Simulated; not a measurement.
# RhO2Au2, r2SCAN: a self-consistent calculation at fixed positions

Program: an electronic-structure code (development build), plane waves with its own PAW datasets. The cell is a known structure type with other elements put in, at an estimated volume. It was generated, and needn't be a real material.

## Input

Lengths are in Å, energies in eV and positions fractional. Keys for the starting density, mixing and convergence are left out.

```yaml
crystal:
  lattice:
    - [0.0, 2.940668, 0.0]
    - [4.453214, 0.0, 0.0]
    - [2.226607, 1.470334, -4.838008]
  atoms:
    - { symbol: Rh, position: [0.0, 0.0, 0.0] }
    - { symbol: O, position: [0.3627, 0.8627, 0.2746] }
    - { symbol: O, position: [0.6373, 0.1373, 0.7254] }
    - { symbol: Au, position: [0.35758, 0.35758, 0.28484] }
    - { symbol: Au, position: [0.64242, 0.64242, 0.71516] }
kpoints:
  mp_grid: { grid: [6, 5, 4], shift: [0.5, 0.0, 0.5] }
magnetization:
  spin_polarized: false
scf:
  occupations: { method: gaussian, width: 0.014 }
  lower_state_search: "off"
hamiltonian:
  pseudopotentials: { kind: paw }
  xc: r2scan
basis:
  ecutwfc: 500
```

## Result

- Free energy: -33873.6617 eV per cell, -6774.7323 eV per atom (its zero depends on the PAW datasets)
- Energy extrapolated to zero smearing: -33873.6611 eV per cell
- Valence electrons: 67
- k-points at the start of the run: 60
- Spin: not polarised

Electrons near each atom are the smooth valence density's integral over a sphere (radii in Å: Rh 1.40, O 0.95, Au 1.40). The spheres may overlap, only waves up to 11 Å⁻¹ are summed, and the values aren't ionic charges.

| Atom | Electrons |
|---|---|
| Rh 1 | 16.79 |
| O 2 | 5.71 |
| O 3 | 5.71 |
| Au 4 | 17.83 |
| Au 5 | 17.83 |

Long-wave Fourier components of the smooth valence density, as its integral over the cell times exp(-iG·r), in electrons:

| h k l | d, Å | Re | Im |
|---|---|---|---|
| 0 0 1 | 4.838 | 5.64 | 0.00 |
| 0 1 0 | 4.045 | 1.43 | 0.00 |
| 0 1 1 | 4.045 | 1.43 | 0.00 |
| 1 0 0 | 2.814 | -9.13 | 0.00 |
| 1 0 1 | 2.814 | -9.13 | 0.00 |
| 0 1 2 | 2.612 | 21.0 | 0.00 |
| 0 1 -1 | 2.612 | 21.0 | 0.00 |
| 1 1 1 | 2.454 | 20.3 | 0.00 |
| 1 -1 0 | 2.454 | 20.3 | 0.00 |
| 0 0 2 | 2.419 | -15.3 | 0.00 |
| 0 2 1 | 2.227 | 31.6 | 0.00 |
| 1 1 0 | 2.188 | 5.20 | 0.00 |
| 1 1 2 | 2.188 | 5.20 | 0.00 |
| 1 -1 1 | 2.188 | 5.20 | 0.00 |

This state isn't known to be the ground state.
